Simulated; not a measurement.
# Hg2CuNb, r2SCAN: a self-consistent calculation at fixed positions

Program: an electronic-structure code (development build), plane waves with its own PAW datasets. The cell is a known structure type with other elements put in, then strained and with its atoms displaced. It was generated, and needn't be a real material.

## Input

Lengths are in Å, energies in eV and positions fractional. Keys for the starting density, mixing and convergence are left out.

```yaml
crystal:
  lattice:
    - [0.015365, 3.305512, 3.490215]
    - [3.408614, 0.024603, 3.480977]
    - [3.364608, 3.252269, 0.068608]
  atoms:
    - { symbol: Hg, position: [0.966085, 0.04419, 0.999922] }
    - { symbol: Hg, position: [0.730028, 0.734136, 0.714649] }
    - { symbol: Cu, position: [0.524806, 0.518634, 0.494732] }
    - { symbol: Nb, position: [0.289237, 0.244627, 0.209846] }
kpoints:
  mp_grid: { grid: [5, 5, 5], shift: [0.5, 0.5, 0.0] }
magnetization:
  spin_polarized: false
scf:
  occupations: { method: cold, width: 0.0781 }
  lower_state_search: "off"
hamiltonian:
  pseudopotentials: { kind: paw }
  xc: r2scan
basis:
  ecutwfc: 500
```

## Result

- Free energy: -38847.9702 eV per cell, -9711.9925 eV per atom (its zero depends on the PAW datasets)
- Energy extrapolated to zero smearing: -38847.9696 eV per cell
- Valence electrons: 72
- k-points at the start of the run: 63
- Spin: not polarised

Electrons near each atom are the smooth valence density's integral over a sphere (radii in Å: Hg 1.40, Cu 1.40, Nb 1.40). The spheres may overlap, only waves up to 11 Å⁻¹ are summed, and the values aren't ionic charges.

| Atom | Electrons |
|---|---|
| Hg 1 | 18.82 |
| Hg 2 | 18.72 |
| Cu 3 | 18.48 |
| Nb 4 | 11.10 |

Long-wave Fourier components of the smooth valence density, as its integral over the cell times exp(-iG·r), in electrons:

| h k l | d, Å | Re | Im |
|---|---|---|---|
| 1 1 1 | 3.924 | 5.42 | -2.04 |
| 1 0 0 | 3.903 | -5.31 | 12.2 |
| 0 1 0 | 3.886 | -2.80 | 4.12 |
| 0 0 1 | 3.820 | -2.35 | 5.76 |
| 1 1 0 | 3.450 | 7.65 | -6.50 |
| 0 1 1 | 3.378 | 8.21 | -11.6 |
| 1 0 1 | 3.266 | 8.21 | -3.59 |
| 1 2 1 | 2.435 | 35.6 | -2.32 |
| 2 1 1 | 2.400 | 35.0 | 0.86 |
| 1 0 -1 | 2.393 | 36.6 | -3.66 |
| 1 -1 0 | 2.359 | 35.8 | 3.01 |
| 0 1 -1 | 2.345 | 36.2 | -6.79 |
| 1 1 2 | 2.338 | 34.2 | 4.13 |
| 2 2 1 | 2.088 | -7.94 | 7.21 |

This state isn't known to be the ground state.
